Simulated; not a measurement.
# Na3Be3H9, PBE: a self-consistent calculation at fixed positions

Program: an electronic-structure code (development build), plane waves with its own PAW datasets. The cell is a slab in vacuum. It was generated, and needn't be a real material.

## Input

Lengths are in Å, energies in eV and positions fractional. Keys for the starting density, mixing and convergence are left out.

```yaml
crystal:
  lattice:
    - [3.239174, 0.0, 0.0]
    - [0.078826, -4.526746, 0.0]
    - [0.0, 0.0, 18.569264]
  atoms:
    - { symbol: Na, position: [0.463772, 0.094816, 0.09269] }
    - { symbol: Na, position: [0.484582, 0.630297, 0.201053] }
    - { symbol: Na, position: [0.421854, 0.171222, 0.327927] }
    - { symbol: Be, position: [0.958616, 0.620307, 0.089755] }
    - { symbol: Be, position: [0.969307, 0.113428, 0.211315] }
    - { symbol: Be, position: [0.965751, 0.637683, 0.325609] }
    - { symbol: H, position: [0.004691, 0.359645, 0.028079] }
    - { symbol: H, position: [0.970469, 0.879286, 0.150516] }
    - { symbol: H, position: [0.925307, 0.367031, 0.260844] }
    - { symbol: H, position: [0.462559, 0.601223, 0.094815] }
    - { symbol: H, position: [0.464572, 0.123854, 0.214111] }
    - { symbol: H, position: [0.425265, 0.625335, 0.32055] }
    - { symbol: H, position: [0.988305, 0.877985, 0.033255] }
    - { symbol: H, position: [0.986864, 0.397639, 0.148214] }
    - { symbol: H, position: [0.961, 0.915536, 0.264245] }
kpoints:
  mp_grid: { grid: [6, 4, 1], shift: [0.5, 0.5, 0.0] }
magnetization:
  spin_polarized: false
scf:
  occupations: { method: cold, width: 0.1772 }
  lower_state_search: "off"
hamiltonian:
  pseudopotentials: { kind: paw }
  xc: pbe
basis:
  ecutwfc: 420
```

## Result

- Free energy: -4876.4603 eV per cell, -325.0974 eV per atom (its zero depends on the PAW datasets)
- Energy extrapolated to zero smearing: -4876.4593 eV per cell
- Valence electrons: 42
- k-points at the start of the run: 12
- Spin: not polarised

Electrons near each atom are the smooth valence density's integral over a sphere (radii in Å: Na 1.40, Be 1.31, H 0.66). The spheres may overlap, only waves up to 11 Å⁻¹ are summed, and the values aren't ionic charges.

| Atom | Electrons |
|---|---|
| Na 1 | 8.52 |
| Na 2 | 8.66 |
| Na 3 | 8.48 |
| Be 4 | 2.42 |
| Be 5 | 2.68 |
| Be 6 | 1.87 |
| H 7 | 0.58 |
| H 8 | 0.73 |
| H 9 | 0.72 |
| H 10 | 0.70 |
| H 11 | 0.73 |
| H 12 | 0.71 |
| H 13 | 0.61 |
| H 14 | 0.72 |
| H 15 | 0.76 |

Long-wave Fourier components of the smooth valence density, as its integral over the cell times exp(-iG·r), in electrons:

| h k l | d, Å | Re | Im |
|---|---|---|---|
| 0 0 1 | 18.569 | 10.8 | -32.2 |
| 0 0 2 | 9.285 | -12.0 | -9.58 |
| 0 0 3 | 6.190 | 0.79 | -2.16 |
| 0 0 4 | 4.642 | -4.79 | -7.99 |
| 0 1 0 | 4.527 | 3.44 | -4.14 |
| 0 1 1 | 4.398 | -0.73 | 0.10 |
| 0 1 -1 | 4.398 | 4.02 | 2.59 |
| 0 1 2 | 4.069 | 7.63 | -1.56 |
| 0 1 -2 | 4.069 | -0.84 | -1.40 |
| 0 0 5 | 3.714 | -5.56 | 2.44 |
| 0 1 3 | 3.654 | 0.19 | -14.5 |
| 0 1 -3 | 3.654 | 9.18 | -1.87 |
| 0 1 4 | 3.241 | -15.6 | -4.39 |
| 0 1 -4 | 3.241 | 5.93 | 14.0 |

This state isn't known to be the ground state.
